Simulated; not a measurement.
# Nb2S8Ag2Rb4, PBE: a self-consistent calculation at fixed positions

Program: an electronic-structure code (development build), plane waves with its own PAW datasets. The cell is a slab in vacuum. It was generated, and needn't be a real material.

## Input

Lengths are in Å, energies in eV and positions fractional. Keys for the starting density, mixing and convergence are left out.

```yaml
crystal:
  lattice:
    - [5.904713, 0.0, 0.0]
    - [-2.808589, -6.735638, 0.0]
    - [0.0, 0.0, 20.011495]
  atoms:
    - { symbol: Nb, position: [0.497838, 0.275386, 0.150687] }
    - { symbol: Nb, position: [0.98543, 0.827166, 0.454498] }
    - { symbol: S, position: [0.622394, 0.101311, 0.223855] }
    - { symbol: S, position: [0.364779, 0.484227, 0.216919] }
    - { symbol: S, position: [0.773131, 0.447847, 0.083601] }
    - { symbol: S, position: [0.181893, 0.069249, 0.083566] }
    - { symbol: S, position: [0.852495, 0.018438, 0.386262] }
    - { symbol: S, position: [0.096316, 0.60994, 0.378491] }
    - { symbol: S, position: [0.630616, 0.637063, 0.517376] }
    - { symbol: S, position: [0.255943, 0.04735, 0.520751] }
    - { symbol: Ag, position: [0.004932, 0.280324, 0.151337] }
    - { symbol: Ag, position: [0.448186, 0.815724, 0.452233] }
    - { symbol: Rb, position: [0.982252, 0.777586, 0.235189] }
    - { symbol: Rb, position: [0.501607, 0.766832, 0.063582] }
    - { symbol: Rb, position: [0.46156, 0.303562, 0.370172] }
    - { symbol: Rb, position: [0.942981, 0.33245, 0.542074] }
kpoints:
  mp_grid: { grid: [4, 3, 1], shift: [0.5, 0.0, 0.0] }
magnetization:
  spin_polarized: false
scf:
  occupations: { method: fermi_dirac }
  lower_state_search: "off"
hamiltonian:
  pseudopotentials: { kind: paw }
  xc: pbe
basis:
  ecutwfc: 420
```

## Result

- Free energy: -44586.6358 eV per cell, -2786.6647 eV per atom (its zero depends on the PAW datasets)
- Energy extrapolated to zero smearing: -44586.6357 eV per cell
- Valence electrons: 148
- k-points at the start of the run: 6
- Spin: not polarised

Electrons near each atom are the smooth valence density's integral over a sphere (radii in Å: Nb 1.40, S 1.32, Ag 1.40, Rb 1.40). The spheres may overlap, only waves up to 11 Å⁻¹ are summed, and the values aren't ionic charges.

| Atom | Electrons |
|---|---|
| Nb 1 | 11.85 |
| Nb 2 | 11.57 |
| S 3 | 5.41 |
| S 4 | 5.37 |
| S 5 | 5.57 |
| S 6 | 5.36 |
| S 7 | 5.35 |
| S 8 | 5.28 |
| S 9 | 5.38 |
| S 10 | 5.41 |
| Ag 11 | 18.15 |
| Ag 12 | 18.16 |
| Rb 13 | 7.45 |
| Rb 14 | 7.43 |
| Rb 15 | 7.45 |
| Rb 16 | 7.44 |

Long-wave Fourier components of the smooth valence density, as its integral over the cell times exp(-iG·r), in electrons:

| h k l | d, Å | Re | Im |
|---|---|---|---|
| 0 0 1 | 20.012 | -25.5 | -75.2 |
| 0 0 2 | 10.006 | 26.8 | -20.6 |
| 0 1 0 | 6.736 | 4.63 | -3.42 |
| 0 0 3 | 6.670 | -53.1 | -35.6 |
| 0 1 1 | 6.384 | -23.9 | -30.1 |
| 0 1 -1 | 6.384 | 0.85 | -31.3 |
| 0 1 2 | 5.588 | -25.2 | 36.7 |
| 0 1 -2 | 5.588 | 45.6 | 14.8 |
| 1 0 0 | 5.450 | -0.04 | -3.60 |
| 1 -1 0 | 5.365 | -2.58 | 4.35 |
| 1 0 1 | 5.258 | -0.75 | 2.25 |
| 1 0 -1 | 5.258 | 3.35 | 4.05 |
| 1 -1 1 | 5.182 | 4.14 | 1.04 |
| 1 -1 -1 | 5.182 | 3.14 | 1.53 |

This state isn't known to be the ground state.
